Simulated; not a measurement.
# ZrSe4SnCu2, PBE: a self-consistent calculation at fixed positions

Program: an electronic-structure code (development build), plane waves with its own PAW datasets. The cell is a known structure type with other elements put in, at an estimated volume. It was generated, and needn't be a real material.

## Input

Lengths are in Å, energies in eV and positions fractional. Keys for the starting density, mixing and convergence are left out.

```yaml
crystal:
  lattice:
    - [0.0, 5.81058, 0.0]
    - [5.81058, 0.0, 0.0]
    - [2.90529, 2.90529, -5.80002]
  atoms:
    - { symbol: Zr, position: [0.0, 0.0, 0.0] }
    - { symbol: Se, position: [0.3702, 0.3702, 0.7384] }
    - { symbol: Se, position: [0.6298, 0.1086, 0.2616] }
    - { symbol: Se, position: [0.8914, 0.8914, 0.7384] }
    - { symbol: Se, position: [0.1086, 0.6298, 0.2616] }
    - { symbol: Sn, position: [0.5, 0.5, 0.0] }
    - { symbol: Cu, position: [0.75, 0.25, 0.5] }
    - { symbol: Cu, position: [0.25, 0.75, 0.5] }
kpoints:
  mp_grid: { grid: [4, 4, 3], shift: [0.0, 0.0, 0.0] }
magnetization:
  spin_polarized: false
scf:
  occupations: { method: fermi_dirac }
  lower_state_search: "off"
hamiltonian:
  pseudopotentials: { kind: paw }
  xc: pbe
basis:
  ecutwfc: 420
```

## Result

- Free energy: -45337.8751 eV per cell, -5667.2344 eV per atom (its zero depends on the PAW datasets)
- Energy extrapolated to zero smearing: -45337.8406 eV per cell
- Valence electrons: 128
- k-points at the start of the run: 17
- Spin: not polarised

Electrons near each atom are the smooth valence density's integral over a sphere (radii in Å: Zr 1.40, Se 1.40, Sn 1.40, Cu 1.40). The spheres may overlap, only waves up to 11 Å⁻¹ are summed, and the values aren't ionic charges.

| Atom | Electrons |
|---|---|
| Zr 1 | 10.23 |
| Se 2 | 15.20 |
| Se 3 | 15.20 |
| Se 4 | 15.20 |
| Se 5 | 15.20 |
| Sn 6 | 12.26 |
| Cu 7 | 18.42 |
| Cu 8 | 18.42 |

Long-wave Fourier components of the smooth valence density, as its integral over the cell times exp(-iG·r), in electrons:

| h k l | d, Å | Re | Im |
|---|---|---|---|
| 0 0 1 | 5.800 | -17.9 | 0.00 |
| 0 1 0 | 5.195 | 0.39 | 0.00 |
| 0 1 1 | 5.195 | 0.39 | 0.00 |
| 1 0 0 | 5.195 | 0.39 | 0.00 |
| 1 0 1 | 5.195 | 0.39 | 0.00 |
| 1 1 1 | 4.109 | -14.3 | 0.00 |
| 1 -1 0 | 4.109 | -14.3 | 0.00 |
| 1 1 0 | 3.353 | 46.0 | 46.4 |
| 1 1 2 | 3.353 | 46.0 | -46.4 |
| 1 -1 1 | 3.353 | 46.0 | 46.4 |
| 1 -1 -1 | 3.353 | 46.0 | -46.4 |
| 0 1 2 | 3.219 | -4.64 | 0.00 |
| 0 1 -1 | 3.219 | -4.64 | 0.00 |
| 1 0 2 | 3.219 | -4.64 | 0.00 |

This state isn't known to be the ground state.
